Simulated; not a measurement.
# Mo4As8, PBE: a self-consistent calculation at fixed positions

Program: an electronic-structure code (development build), plane waves with its own PAW datasets. The cell matches entry 1528382 of the Crystallography Open Database, at 1.043 times its volume per atom.

## Input

Lengths are in Å, energies in eV and positions fractional. Keys for the starting density, mixing and convergence are left out.

```yaml
crystal:
  lattice:
    - [4.59728726, 1.67321583, 0.0]
    - [4.59728726, -1.67321583, 0.0]
    - [7.67231318, 0.0, -13.64396979]
  atoms:
    - { symbol: Mo, position: [0.8452, 0.8452, 0.3509] }
    - { symbol: Mo, position: [0.8452, 0.8452, 0.8509] }
    - { symbol: Mo, position: [0.1548, 0.1548, 0.1491] }
    - { symbol: Mo, position: [0.1548, 0.1548, 0.6491] }
    - { symbol: As, position: [0.1665, 0.1215, 0.4844] }
    - { symbol: As, position: [0.1665, 0.1215, 0.9844] }
    - { symbol: As, position: [0.8785, 0.8335, 0.0156] }
    - { symbol: As, position: [0.8785, 0.8335, 0.5156] }
    - { symbol: As, position: [0.5933, 0.6021, 0.30335] }
    - { symbol: As, position: [0.5933, 0.6021, 0.80335] }
    - { symbol: As, position: [0.3979, 0.4067, 0.19665] }
    - { symbol: As, position: [0.3979, 0.4067, 0.69665] }
kpoints:
  mp_grid: { grid: [6, 6, 2], shift: [0.5, 0.5, 0.0] }
magnetization:
  spin_polarized: false
scf:
  occupations: { method: fermi_dirac }
hamiltonian:
  pseudopotentials: { kind: paw }
  xc: pbe
basis:
  ecutwfc: 420
```

## Result

- Free energy: -58676.1084 eV per cell, -4889.6757 eV per atom (its zero depends on the PAW datasets)
- Energy extrapolated to zero smearing: -58676.0228 eV per cell
- Valence electrons: 176
- k-points at the start of the run: 24
- Spin: not polarised

Electrons near each atom are the smooth valence density's integral over a sphere (radii in Å: Mo 1.40, As 1.40). The spheres may overlap, only waves up to 11 Å⁻¹ are summed, and the values aren't ionic charges.

| Atom | Electrons |
|---|---|
| Mo 1 | 12.73 |
| Mo 2 | 12.73 |
| Mo 3 | 12.73 |
| Mo 4 | 12.73 |
| As 5 | 14.25 |
| As 6 | 14.25 |
| As 7 | 14.25 |
| As 8 | 14.25 |
| As 9 | 14.16 |
| As 10 | 14.16 |
| As 11 | 14.16 |
| As 12 | 14.16 |

Long-wave Fourier components of the smooth valence density, as the integral over the cell of the density times exp(-iG·r), in electrons:

| h k l | d, Å | Re | Im |
|---|---|---|---|
| 0 0 2 | 6.822 | -3.91 | 0.00 |
| 1 1 2 | 4.569 | -19.4 | 0.00 |
| 1 1 0 | 4.007 | -9.72 | 0.00 |
| 1 1 4 | 3.615 | -0.46 | 0.00 |
| 0 0 4 | 3.411 | 21.1 | 0.00 |
| 0 1 0 | 3.088 | 9.54 | 4.47 |
| 1 0 0 | 3.088 | 9.54 | -4.47 |
| 0 1 2 | 3.037 | 11.9 | 4.01 |
| 1 0 2 | 3.037 | 11.9 | -4.01 |
| 1 1 -2 | 2.891 | -20.2 | 0.00 |
| 0 1 -2 | 2.633 | 69.4 | 1.30 |
| 1 0 -2 | 2.633 | 69.4 | -1.30 |
| 1 1 6 | 2.599 | 55.9 | 0.00 |
| 0 1 4 | 2.540 | 44.0 | 4.02 |

This state isn't known to be the ground state.
